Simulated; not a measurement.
# K4HgP2, PBE: a self-consistent calculation at fixed positions

Program: an electronic-structure code (development build), plane waves with its own PAW datasets. The cell matches entry 7222949 of the Crystallography Open Database, at 1.044 times its volume per atom.

## Input

Lengths are in Å, energies in eV and positions fractional. Keys for the starting density, mixing and convergence are left out.

```yaml
crystal:
  lattice:
    - [2.876161, 4.981657, 0.0]
    - [-2.876161, 4.981657, 0.0]
    - [0.0, -3.321101, 9.12128]
  atoms:
    - { symbol: K, position: [0.3891, 0.3891, 0.1673] }
    - { symbol: K, position: [0.6109, 0.6109, 0.8327] }
    - { symbol: Hg, position: [0.0, 0.0, 0.0] }
    - { symbol: P, position: [0.0883, 0.0883, 0.2649] }
    - { symbol: P, position: [0.9117, 0.9117, 0.7351] }
    - { symbol: K, position: [0.208, 0.208, 0.624] }
    - { symbol: K, position: [0.792, 0.792, 0.376] }
kpoints:
  mp_grid: { grid: [4, 4, 2], shift: [0.5, 0.5, 0.0] }
magnetization:
  spin_polarized: false
scf:
  occupations: { method: fermi_dirac }
  lower_state_search: "off"
hamiltonian:
  pseudopotentials: { kind: paw }
  xc: pbe
basis:
  ecutwfc: 420
```

## Result

- Free energy: -21478.7031 eV per cell, -3068.3862 eV per atom (its zero depends on the PAW datasets)
- Energy extrapolated to zero smearing: -21478.7025 eV per cell
- Valence electrons: 66
- k-points at the start of the run: 12
- Spin: not polarised

Electrons near each atom are the smooth valence density's integral over a sphere (radii in Å: K 1.40, Hg 1.40, P 1.39). The spheres may overlap, only waves up to 11 Å⁻¹ are summed, and the values aren't ionic charges.

| Atom | Electrons |
|---|---|
| K 1 | 7.83 |
| K 2 | 7.83 |
| Hg 3 | 18.71 |
| P 4 | 4.36 |
| P 5 | 4.36 |
| K 6 | 7.83 |
| K 7 | 7.83 |

Long-wave Fourier components of the smooth valence density, as its integral over the cell times exp(-iG·r), in electrons:

| h k l | d, Å | Re | Im |
|---|---|---|---|
| 0 0 1 | 9.121 | 14.4 | 0.00 |
| 1 0 0 | 4.901 | 15.9 | 0.00 |
| 1 1 -1 | 4.901 | 15.9 | 0.00 |
| 0 1 0 | 4.901 | 15.9 | 0.00 |
| 1 0 -1 | 4.681 | 10.1 | 0.00 |
| 1 1 0 | 4.681 | 10.1 | 0.00 |
| 0 1 -1 | 4.681 | 10.1 | 0.00 |
| 0 0 2 | 4.561 | 2.35 | 0.00 |
| 1 0 1 | 4.027 | 5.92 | 0.00 |
| 1 1 -2 | 4.027 | 5.92 | 0.00 |
| 0 1 1 | 4.027 | 5.92 | 0.00 |
| 1 0 -2 | 3.684 | 32.1 | 0.00 |
| 0 1 -2 | 3.684 | 32.1 | 0.00 |
| 1 1 1 | 3.684 | 32.1 | 0.00 |

This state isn't known to be the ground state.
